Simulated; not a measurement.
# V2Cl6, PBE +U: a self-consistent calculation at fixed positions

Program: an electronic-structure code (development build), plane waves with its own PAW datasets. The cell is a slab in vacuum. It was generated, and needn't be a real material.

## Input

Lengths are in Å, energies in eV and positions fractional. Keys for the starting density, mixing and convergence are left out.

```yaml
crystal:
  lattice:
    - [6.005182, 0.0, 0.0]
    - [3.101757, 5.236268, 0.0]
    - [0.0, 0.0, 15.145591]
  atoms:
    - { symbol: V, position: [0.292023, 0.270614, 0.059998], spin: 2.0 }
    - { symbol: V, position: [0.649311, 0.615469, 0.025998], spin: 2.0 }
    - { symbol: Cl, position: [0.972236, 0.320532, 0.151192], spin: 0.0 }
    - { symbol: Cl, position: [0.652772, 0.940012, 0.127038], spin: 0.0 }
    - { symbol: Cl, position: [0.284948, 0.660555, 0.133741], spin: 0.0 }
    - { symbol: Cl, position: [0.609311, 0.330142, 0.327559], spin: 0.0 }
    - { symbol: Cl, position: [0.000194, 0.596699, 0.343299], spin: 0.0 }
    - { symbol: Cl, position: [0.297227, 0.940774, 0.33886], spin: 0.0 }
kpoints:
  mp_grid: { grid: [4, 4, 1], shift: [0.0, 0.5, 0.0] }
magnetization:
  spin_polarized: true
scf:
  occupations: { method: gaussian, width: 0.1477 }
  lower_state_search: "off"
hamiltonian:
  pseudopotentials: { kind: paw }
  xc: pbe
  hubbard:
    projectors: all-electron-ortho-atomic
    sites: [{ species: V, l: d, u_eff: 5.14 }]
basis:
  ecutwfc: 420
```

## Result

- Free energy: -12296.1822 eV per cell, -1537.0228 eV per atom (its zero depends on the PAW datasets)
- Energy extrapolated to zero smearing: -12296.1565 eV per cell
- Valence electrons: 68
- k-points at the start of the run: 8
- Spin: collinear
- Total spin moment of the cell: about 4.0 μB

Electrons near each atom are the smooth valence density's integral over a sphere (radii in Å: V 1.40, Cl 1.28). The spheres may overlap, only waves up to 11 Å⁻¹ are summed, and the values aren't ionic charges. The spin moments are the program's own, from other spheres that don't overlap.

| Atom | Electrons | Spin moment, μB |
|---|---|---|
| V 1 | 11.88 | 2.37 |
| V 2 | 11.53 | 2.62 |
| Cl 3 | 6.23 | -0.03 |
| Cl 4 | 6.24 | -0.02 |
| Cl 5 | 6.15 | -0.02 |
| Cl 6 | 5.87 | -0.82 |
| Cl 7 | 5.86 | -0.83 |
| Cl 8 | 5.86 | -0.82 |

Long-wave Fourier components of the smooth valence density, as the integral over the cell of the density times exp(-iG·r), in electrons:

| h k l | d, Å | Re | Im |
|---|---|---|---|
| 0 0 1 | 15.146 | 26.6 | -39.9 |
| 0 0 2 | 7.573 | 8.05 | -14.0 |
| 1 1 0 | 5.252 | -10.8 | -7.26 |
| 0 1 0 | 5.236 | -11.6 | -1.42 |
| 1 0 0 | 5.167 | -8.35 | -3.45 |
| 0 0 3 | 5.048 | 16.0 | -24.6 |
| 1 1 1 | 4.962 | -11.9 | -2.82 |
| 1 1 -1 | 4.962 | -9.52 | -9.37 |
| 0 1 1 | 4.949 | -9.58 | 2.26 |
| 0 1 -1 | 4.949 | -5.99 | -5.66 |
| 1 0 1 | 4.890 | -12.4 | 1.51 |
| 1 0 -1 | 4.890 | -4.91 | -1.24 |
| 1 1 2 | 4.316 | -9.21 | 2.54 |
| 1 1 -2 | 4.316 | -8.34 | -13.1 |

This state isn't known to be the ground state.
